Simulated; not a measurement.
# Pt2SiZnSe4, a composed functional: a self-consistent calculation at fixed positions

Program: an electronic-structure code (development build), plane waves with its own PAW datasets. The cell is a known structure type with other elements put in, at an estimated volume. It was generated, and needn't be a real material.

## Input

Lengths are in Å, energies in eV and positions fractional. Keys for the starting density, mixing and convergence are left out.

```yaml
crystal:
  lattice:
    - [0.0, 5.641947, 0.0]
    - [5.641947, 0.0, 0.0]
    - [2.820974, 2.820974, -5.553865]
  atoms:
    - { symbol: Pt, position: [0.25, 0.75, 0.5] }
    - { symbol: Pt, position: [0.75, 0.25, 0.5] }
    - { symbol: Si, position: [0.5, 0.5, 0.0] }
    - { symbol: Zn, position: [0.0, 0.0, 0.0] }
    - { symbol: Se, position: [0.3794, 0.3794, 0.7526] }
    - { symbol: Se, position: [0.6206, 0.132, 0.2474] }
    - { symbol: Se, position: [0.868, 0.868, 0.7526] }
    - { symbol: Se, position: [0.132, 0.6206, 0.2474] }
kpoints:
  mp_grid: { grid: [2, 2, 2], shift: [0, 0, 0] }
magnetization:
  spin_polarized: false
scf:
  occupations: { method: fermi_dirac }
hamiltonian:
  pseudopotentials: { kind: paw }
  xc:
    exchange: pbe
    correlation: pbe
    exx: { coeff: 0.251, omega: 0.217 }
basis:
  ecutwfc: 420
```

## Result

The hybrid ran on the mesh above. Its free energy and density were then corrected to a 4×4×3 mesh, by adding the change that a PBE run showed between the two meshes.

- Free energy: -50889.0696 eV per cell, -6361.1337 eV per atom (its zero depends on the PAW datasets)
- Valence electrons: 116
- k-points at the start of the run: 4
- Spin: not polarised

Electrons near each atom are the smooth valence density's integral over a sphere (radii in Å: Pt 1.40, Si 1.40, Zn 1.40, Se 1.40). The spheres may overlap, only waves up to 11 Å⁻¹ are summed, and the values aren't ionic charges.

| Atom | Electrons |
|---|---|
| Pt 1 | 17.16 |
| Pt 2 | 17.16 |
| Si 3 | 3.33 |
| Zn 4 | 11.29 |
| Se 5 | 15.23 |
| Se 6 | 15.23 |
| Se 7 | 15.23 |
| Se 8 | 15.23 |

Long-wave Fourier components of the smooth valence density, as its integral over the cell times exp(-iG·r), in electrons:

| h k l | d, Å | Re | Im |
|---|---|---|---|
| 0 0 1 | 5.554 | -16.7 | 0.00 |
| 0 1 1 | 5.030 | 6.49 | 0.00 |
| 1 0 1 | 5.030 | 6.49 | 0.00 |
| 0 1 0 | 5.030 | 6.49 | 0.00 |
| 1 0 0 | 5.030 | 6.49 | 0.00 |
| 1 1 1 | 3.990 | -15.5 | 0.00 |
| 1 -1 0 | 3.990 | -15.5 | 0.00 |
| 1 1 0 | 3.240 | 33.2 | 45.3 |
| 1 1 2 | 3.240 | 33.2 | -45.3 |
| 1 -1 1 | 3.240 | 33.2 | 45.3 |
| 1 -1 -1 | 3.240 | 33.2 | -45.3 |
| 0 1 2 | 3.095 | 8.68 | 0.00 |
| 0 1 -1 | 3.095 | 8.67 | 0.00 |
| 1 0 2 | 3.095 | 8.68 | 0.00 |

This state isn't known to be the ground state.
